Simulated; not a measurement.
# YbGe2Al2, PBE: a self-consistent calculation at fixed positions

Program: an electronic-structure code (development build), plane waves with its own PAW datasets. The cell is strained, with displaced atoms. It was generated, and needn't be a real material.

## Input

Lengths are in Å, energies in eV and positions fractional. Keys for the starting density, mixing and convergence are left out.

```yaml
crystal:
  lattice:
    - [2.054698, 3.617833, 0.024347]
    - [-2.119471, 3.65523, -0.007318]
    - [0.053459, 0.016599, 7.001498]
  atoms:
    - { symbol: Yb, position: [0.040897, 0.979865, 0.958596] }
    - { symbol: Ge, position: [0.397959, 0.263243, 0.760024] }
    - { symbol: Ge, position: [0.663959, 0.638156, 0.29473] }
    - { symbol: Al, position: [0.321609, 0.382044, 0.352408] }
    - { symbol: Al, position: [0.646566, 0.66174, 0.60691] }
kpoints:
  mp_grid: { grid: [5, 5, 3], shift: [0.0, 0.0, 0.5] }
magnetization:
  spin_polarized: true
scf:
  occupations: { method: fermi_dirac }
hamiltonian:
  pseudopotentials: { kind: paw }
  xc: pbe
basis:
  ecutwfc: 420
```

## Result

- Free energy: -23460.2785 eV per cell, -4692.0557 eV per atom (its zero depends on the PAW datasets)
- Energy extrapolated to zero smearing: -23460.2232 eV per cell
- Valence electrons: 58
- k-points at the start of the run: 38
- Spin: collinear, with every site's spin moment under 0.01 μB

Electrons near each atom are the smooth valence density's integral over a sphere (radii in Å: Yb 1.40, Ge 1.40, Al 1.40). The spheres may overlap, only waves up to 11 Å⁻¹ are summed, and the values aren't ionic charges.

| Atom | Electrons |
|---|---|
| Yb 1 | 22.07 |
| Ge 2 | 13.24 |
| Ge 3 | 13.45 |
| Al 4 | 2.22 |
| Al 5 | 2.31 |

Long-wave Fourier components of the smooth valence density, as its integral over the cell times exp(-iG·r), in electrons:

| h k l | d, Å | Re | Im |
|---|---|---|---|
| 0 0 1 | 7.001 | 15.4 | 5.78 |
| 0 1 0 | 3.648 | 8.98 | -0.08 |
| 1 1 0 | 3.636 | 8.24 | -3.45 |
| 1 0 0 | 3.592 | 2.40 | -1.87 |
| 0 0 2 | 3.500 | -4.04 | 15.9 |
| 0 1 -1 | 3.250 | 2.46 | -11.0 |
| 1 1 1 | 3.233 | 0.85 | 3.35 |
| 0 1 1 | 3.221 | 35.0 | 9.12 |
| 1 1 -1 | 3.220 | 33.6 | -0.94 |
| 1 0 1 | 3.216 | 32.1 | -5.93 |
| 1 0 -1 | 3.176 | 2.58 | -8.21 |
| 0 1 -2 | 2.540 | 21.3 | 0.61 |
| 1 1 2 | 2.528 | 23.7 | 3.09 |
| 1 0 2 | 2.527 | 21.8 | -0.50 |

This state isn't known to be the ground state.
